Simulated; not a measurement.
# B4Cu2, r2SCANh: a self-consistent calculation at fixed positions

Program: an electronic-structure code (development build), plane waves with its own PAW datasets. The cell is a known structure type with other elements put in, at an estimated volume. It was generated, and needn't be a real material.

## Input

Lengths are in Å, energies in eV and positions fractional. Keys for the starting density, mixing and convergence are left out.

```yaml
crystal:
  lattice:
    - [4.617912, 0.0, 0.0]
    - [0.0, 2.848292, 0.0]
    - [0.0, 0.0, 4.021411]
  atoms:
    - { symbol: B, position: [0.059, 0.25, 0.639], spin: 0.0 }
    - { symbol: B, position: [0.441, 0.25, 0.639], spin: 0.0 }
    - { symbol: B, position: [0.559, 0.75, 0.361], spin: 0.0 }
    - { symbol: B, position: [0.941, 0.75, 0.361], spin: 0.0 }
    - { symbol: Cu, position: [0.25, 0.25, 0.1508], spin: 1.0 }
    - { symbol: Cu, position: [0.75, 0.75, 0.8492], spin: 1.0 }
kpoints:
  mp_grid: { grid: [2, 4, 3], shift: [0, 0, 0] }
magnetization:
  spin_polarized: true
scf:
  occupations: { method: fermi_dirac, width: 0.0113 }
hamiltonian:
  pseudopotentials: { kind: paw }
  xc: r2scanh
basis:
  ecutwfc: 500
```

## Result

The hybrid ran on the mesh above. Its free energy and density were then corrected to a 4×6×5 mesh, by adding the change that an r2SCAN run showed between the two meshes.

- Free energy: -13883.6100 eV per cell, -2313.9350 eV per atom (its zero depends on the PAW datasets)
- Valence electrons: 50
- k-points at the start of the run: 12
- Spin: collinear
- Total spin moment of the cell: about 0.1 μB

Electrons near each atom are the smooth valence density's integral over a sphere (radii in Å: B 1.15, Cu 1.40). The spheres may overlap, only waves up to 11 Å⁻¹ are summed, and the values aren't ionic charges. The spin moments are the program's own, from other spheres that don't overlap.

| Atom | Electrons | Spin moment, μB |
|---|---|---|
| B 1 | 3.05 | 0.01 |
| B 2 | 3.05 | 0.01 |
| B 3 | 3.05 | 0.01 |
| B 4 | 3.05 | 0.01 |
| Cu 5 | 19.17 | 0.03 |
| Cu 6 | 19.17 | 0.03 |

Long-wave Fourier components of the smooth valence density, as its integral over the cell times exp(-iG·r), in electrons:

| h k l | d, Å | Re | Im |
|---|---|---|---|
| 0 0 1 | 4.021 | 13.9 | 0.00 |
| 1 0 1 | 3.033 | -22.1 | 0.00 |
| 1 0 -1 | 3.033 | 22.1 | 0.00 |
| 1 1 0 | 2.424 | -27.3 | 0.00 |
| 1 -1 0 | 2.424 | 27.3 | 0.00 |
| 0 1 1 | 2.324 | -18.1 | 0.00 |
| 0 1 -1 | 2.324 | 18.1 | 0.00 |
| 2 0 0 | 2.309 | -23.1 | 0.00 |
| 1 1 1 | 2.076 | -13.1 | 0.00 |
| 1 1 -1 | 2.076 | -13.1 | 0.00 |
| 1 -1 1 | 2.076 | 13.1 | 0.00 |
| 1 -1 -1 | 2.076 | 13.1 | 0.00 |
| 0 0 2 | 2.011 | -7.55 | 0.00 |
| 2 0 1 | 2.002 | -14.2 | 0.00 |

This state isn't known to be the ground state.
